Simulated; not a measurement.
# Cd2Br4, r2SCAN: a self-consistent calculation at fixed positions

Program: an electronic-structure code (development build), plane waves with its own PAW datasets. The cell is a known structure type with other elements put in, at an estimated volume, with no exact symmetry. It was generated, and needn't be a real material.

## Input

Lengths are in Å, energies in eV and positions fractional. Keys for the starting density, mixing and convergence are left out.

```yaml
crystal:
  lattice:
    - [5.77648702, 3.26635565, 0.08879358]
    - [-1.98187972, 3.36401552, -0.01662271]
    - [2.00853896, 1.1064921, 6.33710566]
  atoms:
    - { symbol: Cd, position: [0.995407, 0.011538, 0.99023] }
    - { symbol: Cd, position: [0.529881, 0.495276, 0.997518] }
    - { symbol: Br, position: [0.255626, 0.518246, 0.73347] }
    - { symbol: Br, position: [0.732359, 0.015194, 0.761677] }
    - { symbol: Br, position: [0.24035, 0.00471, 0.268846] }
    - { symbol: Br, position: [0.743199, 0.508384, 0.265059] }
kpoints:
  mp_grid: { grid: [3, 5, 3], shift: [0.0, 0.0, 0.0] }
magnetization:
  spin_polarized: false
scf:
  occupations: { method: cold, width: 0.088 }
  lower_state_search: "off"
hamiltonian:
  pseudopotentials: { kind: paw }
  xc: r2scan
basis:
  ecutwfc: 500
```

## Result

- Free energy: -27713.6950 eV per cell, -4618.9492 eV per atom (its zero depends on the PAW datasets)
- Energy extrapolated to zero smearing: -27713.6950 eV per cell
- Valence electrons: 68
- k-points at the start of the run: 23
- Spin: not polarised

Electrons near each atom are the smooth valence density's integral over a sphere (radii in Å: Cd 1.40, Br 1.40). The spheres may overlap, only waves up to 11 Å⁻¹ are summed, and the values aren't ionic charges.

| Atom | Electrons |
|---|---|
| Cd 1 | 18.57 |
| Cd 2 | 18.66 |
| Br 3 | 6.10 |
| Br 4 | 6.20 |
| Br 5 | 6.08 |
| Br 6 | 6.12 |

Long-wave Fourier components of the smooth valence density, as its integral over the cell times exp(-iG·r), in electrons:

| h k l | d, Å | Re | Im |
|---|---|---|---|
| 0 0 1 | 6.306 | 34.3 | 1.32 |
| 1 0 0 | 6.209 | -0.42 | 3.70 |
| 1 0 1 | 5.499 | 0.18 | 4.75 |
| 0 1 0 | 3.904 | -0.02 | -1.41 |
| 1 0 -1 | 3.804 | 0.21 | 4.08 |
| 0 1 -1 | 3.331 | 0.37 | -2.17 |
| 1 -1 0 | 3.326 | 27.8 | -1.69 |
| 1 0 2 | 3.324 | -0.59 | 4.36 |
| 0 1 1 | 3.307 | 0.54 | -0.87 |
| 1 1 0 | 3.284 | 28.6 | -2.88 |
| 2 0 1 | 3.281 | 27.9 | -3.26 |
| 1 -1 1 | 3.212 | 14.7 | -1.48 |
| 1 1 1 | 3.155 | 15.1 | -0.79 |
| 0 0 2 | 3.153 | 15.3 | 3.29 |

This state isn't known to be the ground state.
